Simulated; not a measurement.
# GaCe3In, PBE: a self-consistent calculation at fixed positions

Program: an electronic-structure code (development build), plane waves with its own PAW datasets. The cell is a known structure type with other elements put in, then strained and with its atoms displaced. It was generated, and needn't be a real material.

## Input

Lengths are in Å, energies in eV and positions fractional. Keys for the starting density, mixing and convergence are left out.

```yaml
crystal:
  lattice:
    - [5.195501, -0.028951, -0.101663]
    - [-0.028951, 5.383264, -0.142235]
    - [-0.101663, -0.142235, 5.452123]
  atoms:
    - { symbol: Ga, position: [0.482824, 0.492752, 0.485028] }
    - { symbol: Ce, position: [0.515847, 0.513431, 0.005302] }
    - { symbol: Ce, position: [0.994235, 0.503677, 0.505763] }
    - { symbol: Ce, position: [0.484681, 0.007192, 0.507749] }
    - { symbol: In, position: [0.990363, 0.007542, 0.004346] }
kpoints:
  mp_grid: { grid: [4, 4, 4], shift: [0.0, 0.5, 0.5] }
magnetization:
  spin_polarized: true
scf:
  occupations: { method: fermi_dirac }
hamiltonian:
  pseudopotentials: { kind: paw }
  xc: pbe
basis:
  ecutwfc: 420
```

## Result

- Free energy: -29106.8894 eV per cell, -5821.3779 eV per atom (its zero depends on the PAW datasets)
- Energy extrapolated to zero smearing: -29106.6227 eV per cell
- Valence electrons: 62
- k-points at the start of the run: 32
- Spin: collinear
- Total spin moment of the cell: about 2.1 μB

Electrons near each atom are the smooth valence density's integral over a sphere (radii in Å: Ga 1.40, Ce 1.40, In 1.40). The spheres may overlap, only waves up to 11 Å⁻¹ are summed, and the values aren't ionic charges. The spin moments are the program's own, from other spheres that don't overlap.

| Atom | Electrons | Spin moment, μB |
|---|---|---|
| Ga 1 | 12.82 | 0.00 |
| Ce 2 | 9.38 | 0.64 |
| Ce 3 | 9.48 | 0.55 |
| Ce 4 | 9.40 | 0.62 |
| In 5 | 11.35 | -0.03 |

Long-wave Fourier components of the smooth valence density, as its integral over the cell times exp(-iG·r), in electrons:

| h k l | d, Å | Re | Im |
|---|---|---|---|
| 0 0 1 | 5.443 | -9.36 | -0.96 |
| 0 1 0 | 5.377 | -9.34 | -0.52 |
| 1 0 0 | 5.192 | -9.08 | -0.26 |
| 0 1 -1 | 3.931 | 13.2 | -0.30 |
| 1 0 -1 | 3.832 | 13.0 | 1.81 |
| 1 -1 0 | 3.759 | 13.1 | 0.27 |
| 0 1 1 | 3.728 | 13.0 | 1.72 |
| 1 1 0 | 3.712 | 12.8 | 0.20 |
| 1 0 1 | 3.687 | 12.8 | 3.45 |
| 1 1 -1 | 3.163 | 13.3 | -0.25 |
| 1 -1 1 | 3.106 | 12.9 | -0.51 |
| 1 -1 -1 | 3.080 | 12.5 | 2.78 |
| 1 1 1 | 2.979 | 12.0 | -3.42 |
| 0 0 2 | 2.722 | 26.6 | 0.36 |

This state isn't known to be the ground state. An open f shell has many self-consistent states, and a run often ends in a higher one.
